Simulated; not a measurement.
# Se4Ti2Na2, PBEsol +U: a self-consistent calculation at fixed positions

Program: an electronic-structure code (development build), plane waves with its own PAW datasets. The cell is a known structure type with other elements put in, at an estimated volume. It was generated, and needn't be a real material.

## Input

Lengths are in Å, energies in eV and positions fractional. Keys for the starting density, mixing and convergence are left out.

```yaml
crystal:
  lattice:
    - [1.743475, 3.019783, 0.0]
    - [-1.743475, 3.019783, 0.0]
    - [0.0, 0.0, 15.414404]
  atoms:
    - { symbol: Se, position: [0.3333, 0.3334, 0.141] }
    - { symbol: Se, position: [0.6666, 0.6667, 0.641] }
    - { symbol: Se, position: [0.3333, 0.3334, 0.359] }
    - { symbol: Se, position: [0.6667, 0.6667, 0.859] }
    - { symbol: Ti, position: [0.0, 0.0, 0.25], spin: 1.0 }
    - { symbol: Ti, position: [0.0, 0.0, 0.75], spin: -1.0 }
    - { symbol: Na, position: [0.0, 0.0, 0.0] }
    - { symbol: Na, position: [0.0, 0.0, 0.5] }
kpoints:
  mp_grid: { grid: [6, 6, 2], shift: [0.0, 0.0, 0.5] }
magnetization:
  spin_polarized: true
scf:
  occupations: { method: fermi_dirac }
hamiltonian:
  pseudopotentials: { kind: paw }
  xc: pbesol
  hubbard:
    projectors: all-electron-ortho-atomic
    sites: [{ species: Ti, l: d, u: 4.53, j: 0.83 }]
    double_counting: amf
basis:
  ecutwfc: 420
```

## Result

- Free energy: -29606.1030 eV per cell, -3700.7629 eV per atom (its zero depends on the PAW datasets)
- Energy extrapolated to zero smearing: -29606.0963 eV per cell
- Valence electrons: 106
- k-points at the start of the run: 21
- Spin: collinear
- Total spin moment of the cell: about 0.0 μB

Electrons near each atom are the smooth valence density's integral over a sphere (radii in Å: Se 1.40, Ti 1.40, Na 1.40). The spheres may overlap, only waves up to 11 Å⁻¹ are summed, and the values aren't ionic charges. The spin moments are the program's own, from other spheres that don't overlap.

| Atom | Electrons | Spin moment, μB |
|---|---|---|
| Se 1 | 15.12 | 0.05 |
| Se 2 | 15.12 | -0.05 |
| Se 3 | 15.12 | 0.05 |
| Se 4 | 15.12 | -0.05 |
| Ti 5 | 10.93 | 0.57 |
| Ti 6 | 10.93 | -0.57 |
| Na 7 | 8.27 | 0.00 |
| Na 8 | 8.27 | 0.00 |

Long-wave Fourier components of the smooth valence density, as the integral over the cell of the density times exp(-iG·r), in electrons:

| h k l | d, Å | Re | Im |
|---|---|---|---|
| 0 0 2 | 7.707 | -17.1 | 0.00 |
| 0 0 4 | 3.854 | -14.7 | 0.00 |
| 0 1 0 | 3.020 | 6.14 | 0.01 |
| 1 0 0 | 3.020 | 6.15 | 0.00 |
| 1 1 0 | 3.020 | 6.15 | 0.00 |
| 0 1 1 | 2.963 | -29.1 | 0.01 |
| 0 1 -1 | 2.963 | 29.1 | -0.01 |
| 1 0 1 | 2.963 | -29.1 | 0.00 |
| 1 0 -1 | 2.963 | 29.1 | 0.01 |
| 1 1 1 | 2.963 | 29.1 | 0.00 |
| 1 1 -1 | 2.963 | -29.1 | 0.01 |
| 0 1 2 | 2.812 | 3.25 | 0.00 |
| 0 1 -2 | 2.812 | 3.25 | 0.00 |
| 1 0 2 | 2.812 | 3.25 | 0.01 |

This state isn't known to be the ground state.
